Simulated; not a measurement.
# Si2EuAu2, a composed functional: a self-consistent calculation at fixed positions

Program: an electronic-structure code (development build), plane waves with its own PAW datasets. The cell matches entry 1510397 of the Crystallography Open Database, at 0.972 times its volume per atom.

## Input

Lengths are in Å, energies in eV and positions fractional. Keys for the starting density, mixing and convergence are left out.

```yaml
crystal:
  lattice:
    - [-2.16005496, 2.16005496, 5.01239713]
    - [2.16005496, -2.16005496, 5.01239713]
    - [2.16005496, 2.16005496, -5.01239713]
  atoms:
    - { symbol: Si, position: [0.38, 0.38, 0.0], spin: 0.0 }
    - { symbol: Si, position: [0.62, 0.62, 0.0], spin: 0.0 }
    - { symbol: Eu, position: [0.0, 0.0, 0.0], spin: 7.0 }
    - { symbol: Au, position: [0.75, 0.25, 0.5], spin: 0.0 }
    - { symbol: Au, position: [0.25, 0.75, 0.5], spin: 0.0 }
kpoints:
  mp_grid: { grid: [3, 3, 4], shift: [0, 0, 0] }
magnetization:
  spin_polarized: true
scf:
  occupations: { method: fermi_dirac }
hamiltonian:
  pseudopotentials: { kind: paw }
  xc: { preset: r2scan0, exx: 0.354 }
basis:
  ecutwfc: 500
```

## Result

The hybrid ran on the mesh above. Its free energy and density were then corrected to a 5×5×6 mesh, by adding the change that an r2SCAN run showed between the two meshes.

- Free energy: -36375.8442 eV per cell, -7275.1688 eV per atom (its zero depends on the PAW datasets)
- Valence electrons: 63
- k-points at the start of the run: 14
- Spin: collinear
- Total spin moment of the cell: about 6.9 μB

Electrons near each atom are the smooth valence density's integral over a sphere (radii in Å: Si 1.40, Eu 1.40, Au 1.40). The spheres may overlap, only waves up to 11 Å⁻¹ are summed, and the values aren't ionic charges. The spin moments are the program's own, from other spheres that don't overlap.

| Atom | Electrons | Spin moment, μB |
|---|---|---|
| Si 1 | 3.57 | -0.04 |
| Si 2 | 3.57 | -0.04 |
| Eu 3 | 14.91 | 6.92 |
| Au 4 | 18.14 | -0.03 |
| Au 5 | 18.14 | -0.03 |

Long-wave Fourier components of the smooth valence density, as its integral over the cell times exp(-iG·r), in electrons:

| h k l | d, Å | Re | Im |
|---|---|---|---|
| 1 1 -1 | 5.012 | -17.8 | 0.00 |
| 0 1 0 | 3.967 | 9.18 | 0.00 |
| 0 1 -1 | 3.967 | 9.19 | 0.00 |
| 1 0 0 | 3.967 | 9.18 | 0.00 |
| 1 0 -1 | 3.967 | 9.19 | 0.00 |
| 1 -1 0 | 3.055 | -11.8 | 0.00 |
| 0 0 1 | 3.055 | -11.7 | 0.00 |
| 1 2 -2 | 2.643 | 9.48 | 0.00 |
| 1 2 -1 | 2.643 | 9.47 | 0.00 |
| 2 1 -1 | 2.643 | 9.47 | 0.00 |
| 2 1 -2 | 2.643 | 9.48 | 0.00 |
| 0 2 -1 | 2.608 | 29.1 | 0.00 |
| 1 1 0 | 2.608 | 29.1 | 0.00 |
| 1 1 -2 | 2.608 | 29.1 | 0.00 |

This state isn't known to be the ground state.
